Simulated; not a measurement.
# Ta2S4, r2SCAN: a self-consistent calculation at fixed positions

Program: an electronic-structure code (development build), plane waves with its own PAW datasets. The cell is strained, with displaced atoms. It was generated, and needn't be a real material. It carries a charge of -1 e.

## Input

Lengths are in Å, energies in eV and positions fractional. Keys for the starting density, mixing and convergence are left out.

```yaml
crystal:
  lattice:
    - [-5.106999, 2.970555, 0.006235]
    - [1.559233, -0.22423, 11.745014]
    - [1.607073, 2.804843, -0.063597]
  atoms:
    - { symbol: Ta, position: [0.420003, 0.992689, 0.478422] }
    - { symbol: Ta, position: [0.975806, 0.994, 0.91389] }
    - { symbol: S, position: [0.148026, 0.205781, 0.278941] }
    - { symbol: S, position: [0.730629, 0.212916, 0.858418] }
    - { symbol: S, position: [0.073433, 0.816444, 0.596658] }
    - { symbol: S, position: [0.585882, 0.78664, 0.894119] }
kpoints:
  mp_grid: { grid: [3, 2, 6], shift: [0.5, 0.5, 0.0] }
magnetization:
  spin_polarized: false
scf:
  occupations: { method: fermi_dirac, width: 0.0192 }
  lower_state_search: "off"
hamiltonian:
  pseudopotentials: { kind: paw }
  xc: r2scan
total_charge: -1
basis:
  ecutwfc: 500
```

## Result

- Free energy: -23504.4179 eV per cell, -3917.4030 eV per atom (its zero depends on the PAW datasets)
- Energy extrapolated to zero smearing: -23504.4140 eV per cell
- Valence electrons: 51
- k-points at the start of the run: 18
- Spin: not polarised

Electrons near each atom are the smooth valence density's integral over a sphere (radii in Å: Ta 1.40, S 1.32). The spheres may overlap, only waves up to 11 Å⁻¹ are summed, and the values aren't ionic charges.

| Atom | Electrons |
|---|---|
| Ta 1 | 10.71 |
| Ta 2 | 10.81 |
| S 3 | 5.02 |
| S 4 | 4.97 |
| S 5 | 5.22 |
| S 6 | 5.02 |

Long-wave Fourier components of the smooth valence density, as the integral over the cell of the density times exp(-iG·r), in electrons:

| h k l | d, Å | Re | Im |
|---|---|---|---|
| 0 1 0 | 11.756 | 31.1 | 0.76 |
| 0 2 0 | 5.878 | 4.59 | 2.83 |
| 1 0 0 | 5.864 | 3.64 | -2.27 |
| 1 -1 0 | 5.524 | 1.99 | -1.44 |
| 1 1 0 | 5.008 | 3.14 | -5.73 |
| 1 -2 0 | 4.431 | -0.60 | -4.65 |
| 0 3 0 | 3.919 | 5.67 | 3.48 |
| 1 2 0 | 3.918 | 0.96 | -4.16 |
| 1 -3 0 | 3.460 | -1.76 | -4.54 |
| 0 0 1 | 3.232 | 0.27 | 5.56 |
| 0 1 1 | 3.141 | -4.79 | 2.17 |
| 0 1 -1 | 3.092 | 2.63 | -4.61 |
| 1 3 0 | 3.088 | -0.55 | -0.38 |
| 0 4 0 | 2.939 | 16.3 | 2.00 |

This state isn't known to be the ground state.
